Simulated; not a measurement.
# Yb4Cd2Sb4, PBE: a self-consistent calculation at fixed positions

Program: an electronic-structure code (development build), plane waves with its own PAW datasets. The cell is strained, with displaced atoms. It was generated, and needn't be a real material.

## Input

Lengths are in Å, energies in eV and positions fractional. Keys for the starting density, mixing and convergence are left out.

```yaml
crystal:
  lattice:
    - [4.705052, -0.035622, -0.048354]
    - [2.419699, -8.926941, 0.031109]
    - [0.075152, 0.045567, -7.531523]
  atoms:
    - { symbol: Yb, position: [0.322834, 0.36803, 0.421771] }
    - { symbol: Yb, position: [0.67528, 0.594151, 0.946873] }
    - { symbol: Yb, position: [0.498193, 0.022848, 0.749301] }
    - { symbol: Yb, position: [0.512772, 0.946049, 0.304429] }
    - { symbol: Cd, position: [0.029279, 0.789697, 0.614228] }
    - { symbol: Cd, position: [0.895291, 0.194513, 0.089587] }
    - { symbol: Sb, position: [0.131287, 0.858957, 0.016264] }
    - { symbol: Sb, position: [0.898892, 0.143792, 0.479894] }
    - { symbol: Sb, position: [0.299467, 0.358529, 0.939067] }
    - { symbol: Sb, position: [0.66622, 0.649497, 0.461216] }
kpoints:
  mp_grid: { grid: [4, 2, 3], shift: [0.0, 0.5, 0.0] }
magnetization:
  spin_polarized: false
scf:
  occupations: { method: fermi_dirac }
  lower_state_search: "off"
hamiltonian:
  pseudopotentials: { kind: paw }
  xc: pbe
basis:
  ecutwfc: 420
```

## Result

- Free energy: -97633.0375 eV per cell, -9763.3038 eV per atom (its zero depends on the PAW datasets)
- Energy extrapolated to zero smearing: -97632.9016 eV per cell
- Valence electrons: 196
- k-points at the start of the run: 12
- Spin: not polarised

Electrons near each atom are the smooth valence density's integral over a sphere (radii in Å: Yb 1.40, Cd 1.40, Sb 1.40). The spheres may overlap, only waves up to 11 Å⁻¹ are summed, and the values aren't ionic charges.

| Atom | Electrons |
|---|---|
| Yb 1 | 21.95 |
| Yb 2 | 21.96 |
| Yb 3 | 22.00 |
| Yb 4 | 22.06 |
| Cd 5 | 18.75 |
| Cd 6 | 18.68 |
| Sb 7 | 13.16 |
| Sb 8 | 13.22 |
| Sb 9 | 13.13 |
| Sb 10 | 13.18 |

Long-wave Fourier components of the smooth valence density, as its integral over the cell times exp(-iG·r), in electrons:

| h k l | d, Å | Re | Im |
|---|---|---|---|
| 0 1 0 | 8.908 | 21.3 | 1.06 |
| 0 0 1 | 7.530 | -4.98 | -0.92 |
| 0 1 -1 | 5.786 | 6.78 | -3.60 |
| 0 1 1 | 5.715 | -24.6 | -4.10 |
| 1 1 0 | 4.565 | -15.6 | -0.79 |
| 1 0 0 | 4.531 | -20.0 | 5.68 |
| 0 2 0 | 4.454 | 1.87 | 5.91 |
| 1 1 1 | 3.933 | 2.90 | -32.9 |
| 1 0 1 | 3.922 | 6.69 | 9.03 |
| 1 1 -1 | 3.876 | 27.7 | -22.2 |
| 0 2 -1 | 3.855 | -9.04 | -15.3 |
| 1 0 -1 | 3.844 | 4.17 | 5.69 |
| 0 2 1 | 3.813 | 18.6 | -4.99 |
| 0 0 2 | 3.765 | 38.1 | 22.0 |

This state isn't known to be the ground state.
